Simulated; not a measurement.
# Pa, PBE: a self-consistent calculation at fixed positions

Program: an electronic-structure code (development build), plane waves with its own PAW datasets. The cell matches entry 2310022 of the Crystallography Open Database, at 1.008 times its volume per atom.

## Input

Lengths are in Å, energies in eV and positions fractional. Keys for the starting density, mixing and convergence are left out.

```yaml
crystal:
  lattice:
    - [-1.967697, 1.967697, 1.623287]
    - [1.967697, -1.967697, 1.623287]
    - [1.967697, 1.967697, -1.623287]
  atoms:
    - { symbol: Pa, position: [0.0, 0.0, 0.0] }
kpoints:
  mp_grid: { grid: [7, 7, 6], shift: [0.5, 0.5, 0.0] }
magnetization:
  spin_polarized: false
scf:
  occupations: { method: fermi_dirac, width: 0.0874 }
  lower_state_search: "off"
hamiltonian:
  pseudopotentials: { kind: paw }
  xc: pbe
basis:
  ecutwfc: 420
```

## Result

- Free energy: -13647.8276 eV per cell, -13647.8276 eV per atom (its zero depends on the PAW datasets)
- Energy extrapolated to zero smearing: -13647.7963 eV per cell
- Valence electrons: 13
- k-points at the start of the run: 88
- Spin: not polarised

Electrons near each atom are the smooth valence density's integral over a sphere (radii in Å: Pa 1.40). The spheres may overlap, only waves up to 11 Å⁻¹ are summed, and the values aren't ionic charges.

| Atom | Electrons |
|---|---|
| Pa 1 | 10.00 |

Long-wave Fourier components of the smooth valence density, as its integral over the cell times exp(-iG·r), in electrons:

| h k l | d, Å | Re | Im |
|---|---|---|---|
| 0 0 1 | 2.783 | 4.01 | 0.00 |
| 1 -1 0 | 2.783 | 4.01 | 0.00 |
| 0 1 0 | 2.504 | 3.12 | 0.00 |
| 0 1 -1 | 2.504 | 3.12 | 0.00 |
| 1 0 0 | 2.504 | 3.12 | 0.00 |
| 1 0 -1 | 2.504 | 3.12 | 0.00 |
| 1 -1 -1 | 1.968 | 1.48 | 0.00 |
| 1 -1 1 | 1.968 | 1.48 | 0.00 |
| 1 1 -1 | 1.623 | 0.57 | 0.00 |
| 0 1 1 | 1.547 | 0.36 | 0.00 |
| 0 1 -2 | 1.547 | 0.36 | 0.00 |
| 1 0 1 | 1.547 | 0.36 | 0.00 |
| 1 0 -2 | 1.547 | 0.36 | 0.00 |
| 1 -2 0 | 1.547 | 0.36 | 0.00 |

This state isn't known to be the ground state.
